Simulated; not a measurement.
# Cs2Y2Cd2Se7, PBE: a self-consistent calculation at fixed positions

Program: an electronic-structure code (development build), plane waves with its own PAW datasets. The cell is a crystal's, with a point defect. It was generated, and needn't be a real material.

## Input

Lengths are in Å, energies in eV and positions fractional. Keys for the starting density, mixing and convergence are left out.

```yaml
crystal:
  lattice:
    - [4.395174, -0.101381, 0.064733]
    - [2.38677, -8.253464, -0.077907]
    - [-0.168972, -0.154253, -11.659799]
  atoms:
    - { symbol: Cs, position: [0.741719, 0.514577, 0.751564] }
    - { symbol: Cs, position: [0.253728, 0.481895, 0.253679] }
    - { symbol: "Y", position: [0.996358, 0.001039, 0.998235] }
    - { symbol: "Y", position: [0.003925, 0.996695, 0.502376] }
    - { symbol: Cd, position: [0.457634, 0.084012, 0.746635] }
    - { symbol: Cd, position: [0.535082, 0.919342, 0.249993] }
    - { symbol: Se, position: [0.376015, 0.246164, 0.955551] }
    - { symbol: Se, position: [0.604763, 0.762894, 0.456829] }
    - { symbol: Se, position: [0.599202, 0.764822, 0.045926] }
    - { symbol: Se, position: [0.382678, 0.237396, 0.54319] }
    - { symbol: Se, position: [0.06224, 0.884987, 0.749228] }
    - { symbol: Se, position: [0.950569, 0.117158, 0.248964] }
    - { symbol: Se, position: [0.275873, 0.672935, 0.530183] }
kpoints:
  mp_grid: { grid: [4, 3, 2], shift: [0.0, 0.5, 0.0] }
magnetization:
  spin_polarized: false
scf:
  occupations: { method: fermi_dirac }
  lower_state_search: "off"
hamiltonian:
  pseudopotentials: { kind: paw }
  xc: pbe
basis:
  ecutwfc: 420
```

## Result

- Free energy: -73844.6924 eV per cell, -5680.3610 eV per atom (its zero depends on the PAW datasets)
- Energy extrapolated to zero smearing: -73844.6864 eV per cell
- Valence electrons: 192
- k-points at the start of the run: 14
- Spin: not polarised

Electrons near each atom are the smooth valence density's integral over a sphere (radii in Å: Cs 1.40, Y 1.40, Cd 1.40, Se 1.40). The spheres may overlap, only waves up to 11 Å⁻¹ are summed, and the values aren't ionic charges.

| Atom | Electrons |
|---|---|
| Cs 1 | 6.68 |
| Cs 2 | 6.68 |
| Y 3 | 8.68 |
| Y 4 | 8.82 |
| Cd 5 | 18.70 |
| Cd 6 | 18.72 |
| Se 7 | 14.97 |
| Se 8 | 15.52 |
| Se 9 | 15.00 |
| Se 10 | 15.00 |
| Se 11 | 15.04 |
| Se 12 | 15.02 |
| Se 13 | 15.53 |

Long-wave Fourier components of the smooth valence density, as its integral over the cell times exp(-iG·r), in electrons:

| h k l | d, Å | Re | Im |
|---|---|---|---|
| 0 0 1 | 11.653 | -15.8 | 3.11 |
| 0 1 0 | 8.194 | 56.6 | 12.6 |
| 0 1 1 | 6.792 | 16.5 | -14.3 |
| 0 1 -1 | 6.617 | -4.77 | -11.4 |
| 0 0 2 | 5.826 | 2.41 | -6.30 |
| 0 1 2 | 4.812 | -20.9 | 12.0 |
| 0 1 -2 | 4.687 | -30.4 | 10.9 |
| 1 1 0 | 4.291 | -17.1 | 1.26 |
| 1 0 0 | 4.192 | -34.8 | -17.0 |
| 0 2 0 | 4.097 | -16.0 | -8.73 |
| 1 1 -1 | 4.056 | 8.14 | -7.02 |
| 1 1 1 | 3.998 | -30.7 | -1.49 |
| 1 0 -1 | 3.990 | -15.9 | 12.2 |
| 1 0 1 | 3.900 | 20.6 | 12.3 |

This state isn't known to be the ground state.
